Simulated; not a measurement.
# Sn4Ni4Y4, PBE with spin-orbit coupling: a self-consistent calculation at fixed positions

Program: an electronic-structure code (development build), plane waves with its own PAW datasets. The cell is strained, with displaced atoms. It was generated, and needn't be a real material.

## Input

Lengths are in Å, energies in eV and positions fractional. Keys for the starting density, mixing and convergence are left out.

```yaml
crystal:
  lattice:
    - [7.641887, -0.011399, 0.097552]
    - [-0.007101, 4.436653, 0.109587]
    - [0.105053, 0.189451, 7.984338]
  atoms:
    - { symbol: Sn, position: [0.312546, 0.261686, 0.399734] }
    - { symbol: Sn, position: [0.168761, 0.798047, 0.969865] }
    - { symbol: Sn, position: [0.851981, 0.296183, 0.105411] }
    - { symbol: Sn, position: [0.713083, 0.745802, 0.564324] }
    - { symbol: Ni, position: [0.21632, 0.316735, 0.069519] }
    - { symbol: Ni, position: [0.264532, 0.787238, 0.540914] }
    - { symbol: Ni, position: [0.716814, 0.314315, 0.44645] }
    - { symbol: Ni, position: [0.794003, 0.765124, 0.944155] }
    - { symbol: "Y", position: [0.97074, 0.25081, 0.68898] }
    - { symbol: "Y", position: [0.524962, 0.724971, 0.231611] }
    - { symbol: "Y", position: [0.559065, 0.206859, 0.816262] }
    - { symbol: "Y", position: [0.037155, 0.738249, 0.281284] }
kpoints:
  mp_grid: { grid: [3, 4, 3], shift: [0.5, 0.5, 0.5] }
magnetization:
  noncollinear: true
  spin_orbit: true
scf:
  occupations: { method: fermi_dirac }
hamiltonian:
  pseudopotentials: { kind: paw_fr }
  xc: pbe
basis:
  ecutwfc: 420
```

## Result

- Free energy: -62866.7439 eV per cell, -5238.8953 eV per atom (its zero depends on the PAW datasets)
- Energy extrapolated to zero smearing: -62866.6144 eV per cell
- Valence electrons: 172
- k-points at the start of the run: 18
- Spin: spinor wavefunctions, with every site's spin moment under 0.01 μB

Electrons near each atom are the smooth valence density's integral over a sphere (radii in Å: Sn 1.40, Ni 1.38, Y 1.40). The spheres may overlap, only waves up to 11 Å⁻¹ are summed, and the values aren't ionic charges.

| Atom | Electrons |
|---|---|
| Sn 1 | 12.48 |
| Sn 2 | 12.54 |
| Sn 3 | 12.43 |
| Sn 4 | 12.62 |
| Ni 5 | 17.79 |
| Ni 6 | 17.53 |
| Ni 7 | 17.86 |
| Ni 8 | 17.57 |
| Y 9 | 8.81 |
| Y 10 | 8.86 |
| Y 11 | 8.77 |
| Y 12 | 9.05 |

Long-wave Fourier components of the smooth valence density, as its integral over the cell times exp(-iG·r), in electrons:

| h k l | d, Å | Re | Im |
|---|---|---|---|
| 0 0 1 | 7.975 | -1.09 | -12.0 |
| 1 0 0 | 7.640 | 9.57 | 3.63 |
| 1 0 1 | 5.590 | 9.50 | -2.32 |
| 1 0 -1 | 5.447 | 31.0 | -2.13 |
| 0 1 0 | 4.433 | -8.22 | 2.39 |
| 0 0 2 | 3.988 | 45.9 | -2.17 |
| 0 1 1 | 3.957 | -11.0 | 12.5 |
| 1 -1 0 | 3.841 | -2.47 | -8.33 |
| 1 1 0 | 3.827 | 0.46 | -3.06 |
| 2 0 0 | 3.820 | -55.6 | -5.27 |
| 0 1 -1 | 3.797 | 11.6 | -11.1 |
| 1 0 2 | 3.573 | -6.85 | -15.5 |
| 1 1 1 | 3.527 | -26.8 | 13.1 |
| 1 -1 -1 | 3.500 | 18.5 | 11.2 |

This state isn't known to be the ground state.
